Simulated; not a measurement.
# N4P2Li2, r2SCAN: a self-consistent calculation at fixed positions

Program: an electronic-structure code (development build), plane waves with its own PAW datasets. The cell is strained, with displaced atoms. It was generated, and needn't be a real material. It carries a charge of +2 e.

## Input

Lengths are in Å, energies in eV and positions fractional. Keys for the starting density, mixing and convergence are left out.

```yaml
crystal:
  lattice:
    - [0.022637, 4.65814, -0.013269]
    - [4.513903, 0.022637, -0.074416]
    - [2.32616, 2.350711, -3.474372]
  atoms:
    - { symbol: "N", position: [0.344705, 0.332117, 0.702579] }
    - { symbol: "N", position: [0.690999, 0.084276, 0.255924] }
    - { symbol: "N", position: [0.854205, 0.953375, 0.786456] }
    - { symbol: "N", position: [0.030008, 0.647278, 0.258971] }
    - { symbol: P, position: [0.94433, 0.96012, 0.034821] }
    - { symbol: P, position: [0.784912, 0.269914, 0.501573] }
    - { symbol: Li, position: [0.477075, 0.510369, 0.00712] }
    - { symbol: Li, position: [0.284236, 0.814111, 0.446906] }
kpoints:
  mp_grid: { grid: [5, 5, 5], shift: [0.0, 0.0, 0.0] }
magnetization:
  spin_polarized: false
scf:
  occupations: { method: fermi_dirac }
  lower_state_search: "off"
hamiltonian:
  pseudopotentials: { kind: paw }
  xc: r2scan
total_charge: 2
basis:
  ecutwfc: 500
```

## Result

- Free energy: -3484.6960 eV per cell, -435.5870 eV per atom (its zero depends on the PAW datasets)
- Energy extrapolated to zero smearing: -3484.6143 eV per cell
- Valence electrons: 34
- k-points at the start of the run: 63
- Spin: not polarised

Electrons near each atom are the smooth valence density's integral over a sphere (radii in Å: N 1.02, P 1.39, Li 1.40). The spheres may overlap, only waves up to 11 Å⁻¹ are summed, and the values aren't ionic charges.

| Atom | Electrons |
|---|---|
| N 1 | 4.69 |
| N 2 | 5.15 |
| N 3 | 5.50 |
| N 4 | 5.56 |
| P 5 | 8.94 |
| P 6 | 6.82 |
| Li 7 | 2.89 |
| Li 8 | 3.63 |

Long-wave Fourier components of the smooth valence density, as the integral over the cell of the density times exp(-iG·r), in electrons:

| h k l | d, Å | Re | Im |
|---|---|---|---|
| 1 0 1 | 3.863 | 3.50 | -0.62 |
| 1 0 0 | 3.843 | 3.00 | 3.66 |
| 0 1 1 | 3.828 | 5.26 | 2.51 |
| 0 1 0 | 3.713 | 3.56 | -0.47 |
| 0 0 1 | 3.429 | -0.51 | -1.53 |
| 1 1 1 | 3.257 | 1.49 | 2.31 |
| 1 -1 0 | 3.225 | 0.89 | 2.06 |
| 1 1 2 | 2.395 | 5.58 | -8.81 |
| 1 -1 -1 | 2.373 | 6.32 | -8.04 |
| 1 1 0 | 2.329 | 3.34 | 9.28 |
| 2 0 1 | 2.329 | -2.95 | -1.92 |
| 1 -1 1 | 2.326 | 2.87 | 10.1 |
| 0 2 1 | 2.256 | -2.91 | -0.72 |
| 0 1 2 | 2.067 | -4.73 | 3.08 |

This state isn't known to be the ground state.
